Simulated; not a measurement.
# C2Y4, revPBE: a self-consistent calculation at fixed positions

Program: an electronic-structure code (development build), plane waves with its own PAW datasets. The cell is a known structure type with other elements put in, at an estimated volume, with no exact symmetry. It was generated, and needn't be a real material.

## Input

Lengths are in Å, energies in eV and positions fractional. Keys for the starting density, mixing and convergence are left out.

```yaml
crystal:
  lattice:
    - [5.51592956, 3.10535559, -0.12284654]
    - [-1.84918843, 3.12362101, 0.04715195]
    - [-0.13514044, -2.07049648, 6.04418151]
  atoms:
    - { symbol: C, position: [0.990953, 0.976495, 0.013494] }
    - { symbol: C, position: [0.486252, 0.501842, 0.978903] }
    - { symbol: "Y", position: [0.152887, 0.390341, 0.759287] }
    - { symbol: "Y", position: [0.633023, 0.891796, 0.783978] }
    - { symbol: "Y", position: [0.376566, 0.117963, 0.238812] }
    - { symbol: "Y", position: [0.878837, 0.579961, 0.220859] }
kpoints:
  mp_grid: { grid: [3, 5, 3], shift: [0.5, 0.5, 0.0] }
magnetization:
  spin_polarized: false
scf:
  occupations: { method: fermi_dirac }
  lower_state_search: "off"
hamiltonian:
  pseudopotentials: { kind: paw }
  xc: revpbe
basis:
  ecutwfc: 420
```

## Result

- Free energy: -15919.2519 eV per cell, -2653.2087 eV per atom (its zero depends on the PAW datasets)
- Energy extrapolated to zero smearing: -15919.1743 eV per cell
- Valence electrons: 52
- k-points at the start of the run: 23
- Spin: not polarised

Electrons near each atom are the smooth valence density's integral over a sphere (radii in Å: C 1.06, Y 1.40). The spheres may overlap, only waves up to 11 Å⁻¹ are summed, and the values aren't ionic charges.

| Atom | Electrons |
|---|---|
| C 1 | 3.64 |
| C 2 | 3.70 |
| Y 3 | 8.93 |
| Y 4 | 8.97 |
| Y 5 | 8.85 |
| Y 6 | 8.95 |

Long-wave Fourier components of the smooth valence density, as its integral over the cell times exp(-iG·r), in electrons:

| h k l | d, Å | Re | Im |
|---|---|---|---|
| 1 0 0 | 6.191 | -0.77 | -0.89 |
| 0 0 1 | 6.042 | 11.9 | 0.14 |
| 1 0 -1 | 4.860 | -0.82 | 2.83 |
| 1 0 1 | 3.934 | 0.41 | -0.12 |
| 0 1 0 | 3.499 | -0.86 | -0.69 |
| 0 1 -1 | 3.451 | 1.08 | 1.17 |
| 1 -1 0 | 3.151 | 3.34 | 0.32 |
| 2 0 0 | 3.095 | 2.97 | 1.13 |
| 1 1 -1 | 3.072 | 5.95 | 0.52 |
| 2 0 -1 | 3.022 | -15.7 | 3.25 |
| 0 0 2 | 3.021 | -15.1 | 0.42 |
| 1 0 -2 | 2.970 | 0.64 | 3.93 |
| 1 -1 1 | 2.959 | -15.7 | 2.22 |
| 1 1 0 | 2.952 | -15.3 | 1.38 |

This state isn't known to be the ground state.
